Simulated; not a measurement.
# Ba2Pd2S2O2, r2SCAN: a self-consistent calculation at fixed positions

Program: an electronic-structure code (development build), plane waves with its own PAW datasets. The cell is a known structure type with other elements put in, at an estimated volume. It was generated, and needn't be a real material.

## Input

Lengths are in Å, energies in eV and positions fractional. Keys for the starting density, mixing and convergence are left out.

```yaml
crystal:
  lattice:
    - [3.954318, 0.0, 0.0]
    - [1.977159, -6.414751, 0.0]
    - [0.0, 0.0, -6.105793]
  atoms:
    - { symbol: Ba, position: [0.39205, 0.2159, 0.75] }
    - { symbol: Ba, position: [0.60795, 0.7841, 0.25] }
    - { symbol: Pd, position: [0.09778, 0.80444, 0.75] }
    - { symbol: Pd, position: [0.90222, 0.19556, 0.25] }
    - { symbol: S, position: [0.69394, 0.61212, 0.75] }
    - { symbol: S, position: [0.30606, 0.38788, 0.25] }
    - { symbol: O, position: [0.0, 0.0, 0.0] }
    - { symbol: O, position: [0.0, 0.0, 0.5] }
kpoints:
  mp_grid: { grid: [5, 3, 3], shift: [0.5, 0.5, 0.5] }
magnetization:
  spin_polarized: false
scf:
  occupations: { method: fermi_dirac }
  lower_state_search: "off"
hamiltonian:
  pseudopotentials: { kind: paw }
  xc: r2scan
basis:
  ecutwfc: 500
```

## Result

- Free energy: -28854.7815 eV per cell, -3606.8477 eV per atom (its zero depends on the PAW datasets)
- Energy extrapolated to zero smearing: -28854.7086 eV per cell
- Valence electrons: 80
- k-points at the start of the run: 16
- Spin: not polarised

Electrons near each atom are the smooth valence density's integral over a sphere (radii in Å: Ba 1.40, Pd 1.40, S 1.32, O 0.95). The spheres may overlap, only waves up to 11 Å⁻¹ are summed, and the values aren't ionic charges.

| Atom | Electrons |
|---|---|
| Ba 1 | 7.37 |
| Ba 2 | 7.37 |
| Pd 3 | 17.69 |
| Pd 4 | 17.69 |
| S 5 | 5.47 |
| S 6 | 5.47 |
| O 7 | 5.69 |
| O 8 | 5.69 |

Long-wave Fourier components of the smooth valence density, as its integral over the cell times exp(-iG·r), in electrons:

| h k l | d, Å | Re | Im |
|---|---|---|---|
| 0 1 0 | 6.415 | 17.6 | 0.00 |
| 0 1 1 | 4.423 | -21.5 | 0.00 |
| 0 1 -1 | 4.423 | 21.5 | 0.00 |
| 1 0 0 | 3.779 | 22.0 | 0.00 |
| 1 1 0 | 3.779 | 22.0 | 0.00 |
| 1 0 1 | 3.213 | 13.3 | 0.00 |
| 1 0 -1 | 3.213 | -13.3 | 0.00 |
| 1 1 1 | 3.213 | -13.3 | 0.00 |
| 1 1 -1 | 3.213 | 13.3 | 0.00 |
| 0 2 0 | 3.207 | -15.5 | 0.00 |
| 0 0 2 | 3.053 | -26.7 | 0.00 |
| 1 2 0 | 2.903 | 9.92 | 0.00 |
| 1 -1 0 | 2.903 | 9.92 | 0.00 |
| 0 2 1 | 2.840 | -6.67 | 0.00 |

This state isn't known to be the ground state.
